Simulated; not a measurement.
# Hg2As2S6, PBE0: a self-consistent calculation at fixed positions

Program: an electronic-structure code (development build), plane waves with its own PAW datasets. The cell is a known structure type with other elements put in, at an estimated volume. It was generated, and needn't be a real material.

## Input

Lengths are in Å, energies in eV and positions fractional. Keys for the starting density, mixing and convergence are left out.

```yaml
crystal:
  lattice:
    - [3.1802, 5.508266, 0.0]
    - [-3.1802, 5.508266, 0.0]
    - [-3.1802, 1.836085, 6.639046]
  atoms:
    - { symbol: Hg, position: [0.3291, 0.3418, 0.9873] }
    - { symbol: Hg, position: [0.67128, 0.65744, 0.01394] }
    - { symbol: As, position: [0.0567, 0.8866, 0.17] }
    - { symbol: As, position: [0.9424, 0.1152, 0.8271] }
    - { symbol: S, position: [0.7651, 0.1362, 0.2603] }
    - { symbol: S, position: [0.0987, 0.5048, 0.2603] }
    - { symbol: S, position: [0.3965, 0.8384, 0.2603] }
    - { symbol: S, position: [0.2303, 0.8648, 0.7413] }
    - { symbol: S, position: [0.9049, 0.489, 0.7413] }
    - { symbol: S, position: [0.6061, 0.1636, 0.7413] }
kpoints:
  mp_grid: { grid: [2, 2, 2], shift: [0, 0, 0] }
magnetization:
  spin_polarized: false
scf:
  occupations: { method: fermi_dirac }
hamiltonian:
  pseudopotentials: { kind: paw }
  xc: pbe0
basis:
  ecutwfc: 420
```

## Result

The hybrid ran on the mesh above. Its free energy and density were then corrected to a 4×4×3 mesh, by adding the change that a PBE run showed between the two meshes.

- Free energy: -42758.1497 eV per cell, -4275.8150 eV per atom (its zero depends on the PAW datasets)
- Valence electrons: 106
- k-points at the start of the run: 8
- Spin: not polarised

Electrons near each atom are the smooth valence density's integral over a sphere (radii in Å: Hg 1.40, As 1.40, S 1.32). The spheres may overlap, only waves up to 11 Å⁻¹ are summed, and the values aren't ionic charges.

| Atom | Electrons |
|---|---|
| Hg 1 | 18.42 |
| Hg 2 | 18.41 |
| As 3 | 14.93 |
| As 4 | 15.05 |
| S 5 | 5.39 |
| S 6 | 5.39 |
| S 7 | 5.39 |
| S 8 | 5.43 |
| S 9 | 5.43 |
| S 10 | 5.43 |

Long-wave Fourier components of the smooth valence density, as its integral over the cell times exp(-iG·r), in electrons:

| h k l | d, Å | Re | Im |
|---|---|---|---|
| 0 0 1 | 6.639 | 46.5 | -0.01 |
| 0 1 1 | 5.309 | 9.15 | 0.10 |
| 1 0 0 | 5.309 | 9.14 | 0.08 |
| 1 1 0 | 5.309 | 9.14 | -0.08 |
| 0 1 0 | 4.820 | 2.40 | -0.37 |
| 1 0 -1 | 4.820 | 2.39 | -0.39 |
| 1 1 1 | 4.820 | 2.39 | 0.39 |
| 1 1 -1 | 3.694 | -9.89 | -0.28 |
| 0 1 2 | 3.694 | -9.88 | 0.29 |
| 1 0 1 | 3.694 | -9.89 | 0.28 |
| 0 0 2 | 3.320 | -2.94 | -0.24 |
| 0 1 -1 | 3.228 | -21.8 | -0.03 |
| 1 0 -2 | 3.228 | -21.8 | -0.04 |
| 1 1 2 | 3.228 | -21.8 | 0.04 |

This state isn't known to be the ground state.
